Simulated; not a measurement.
# O2Cu2Cs2, HSE06: a self-consistent calculation at fixed positions

Program: an electronic-structure code (development build), plane waves with its own PAW datasets. The cell matches entry 1536958 of the Crystallography Open Database, at 0.969 times its volume per atom.

## Input

Lengths are in Å, energies in eV and positions fractional. Keys for the starting density, mixing and convergence are left out.

```yaml
crystal:
  lattice:
    - [2.91901178, 5.06608622, 0.0]
    - [2.91901178, -5.06608622, 0.0]
    - [0.0, 0.0, -5.03342733]
  atoms:
    - { symbol: O, position: [0.8739, 0.1261, 0.75] }
    - { symbol: O, position: [0.1261, 0.8739, 0.25] }
    - { symbol: Cu, position: [0.0, 0.0, 0.0], spin: 1.0 }
    - { symbol: Cu, position: [0.0, 0.0, 0.5], spin: 1.0 }
    - { symbol: Cs, position: [0.3285, 0.6715, 0.75] }
    - { symbol: Cs, position: [0.6715, 0.3285, 0.25] }
kpoints:
  mp_grid: { grid: [2, 2, 2], shift: [0, 0, 0] }
magnetization:
  spin_polarized: true
scf:
  occupations: { method: fermi_dirac }
hamiltonian:
  pseudopotentials: { kind: paw }
  xc: hse06
basis:
  ecutwfc: 420
```

## Result

The hybrid ran on the mesh above. Its free energy and density were then corrected to a 4×4×4 mesh, by adding the change that a PBE run showed between the two meshes.

- Free energy: -25734.9307 eV per cell, -4289.1551 eV per atom (its zero depends on the PAW datasets)
- Valence electrons: 68
- k-points at the start of the run: 6
- Spin: collinear, with every site's spin moment under 0.01 μB

Electrons near each atom are the smooth valence density's integral over a sphere (radii in Å: O 0.95, Cu 1.40, Cs 1.40). The spheres may overlap, only waves up to 11 Å⁻¹ are summed, and the values aren't ionic charges.

| Atom | Electrons |
|---|---|
| O 1 | 5.73 |
| O 2 | 5.73 |
| Cu 3 | 19.40 |
| Cu 4 | 19.40 |
| Cs 5 | 6.70 |
| Cs 6 | 6.70 |

Long-wave Fourier components of the smooth valence density, as its integral over the cell times exp(-iG·r), in electrons:

| h k l | d, Å | Re | Im |
|---|---|---|---|
| 1 -1 0 | 5.066 | 27.5 | 0.00 |
| 0 1 0 | 5.058 | 36.7 | 0.00 |
| 1 0 0 | 5.058 | 36.7 | 0.00 |
| 1 -1 1 | 3.571 | -16.9 | 0.00 |
| 1 -1 -1 | 3.571 | 16.9 | 0.00 |
| 0 1 1 | 3.568 | 0.02 | 0.00 |
| 0 1 -1 | 3.568 | -0.02 | 0.00 |
| 1 0 1 | 3.568 | -0.02 | 0.00 |
| 1 0 -1 | 3.568 | 0.02 | 0.00 |
| 1 -2 0 | 2.923 | 27.9 | 0.00 |
| 2 -1 0 | 2.923 | 27.9 | 0.00 |
| 1 1 0 | 2.919 | 43.2 | 0.00 |
| 2 -2 0 | 2.533 | 17.3 | 0.00 |
| 0 2 0 | 2.529 | 24.4 | 0.00 |

This state isn't known to be the ground state.
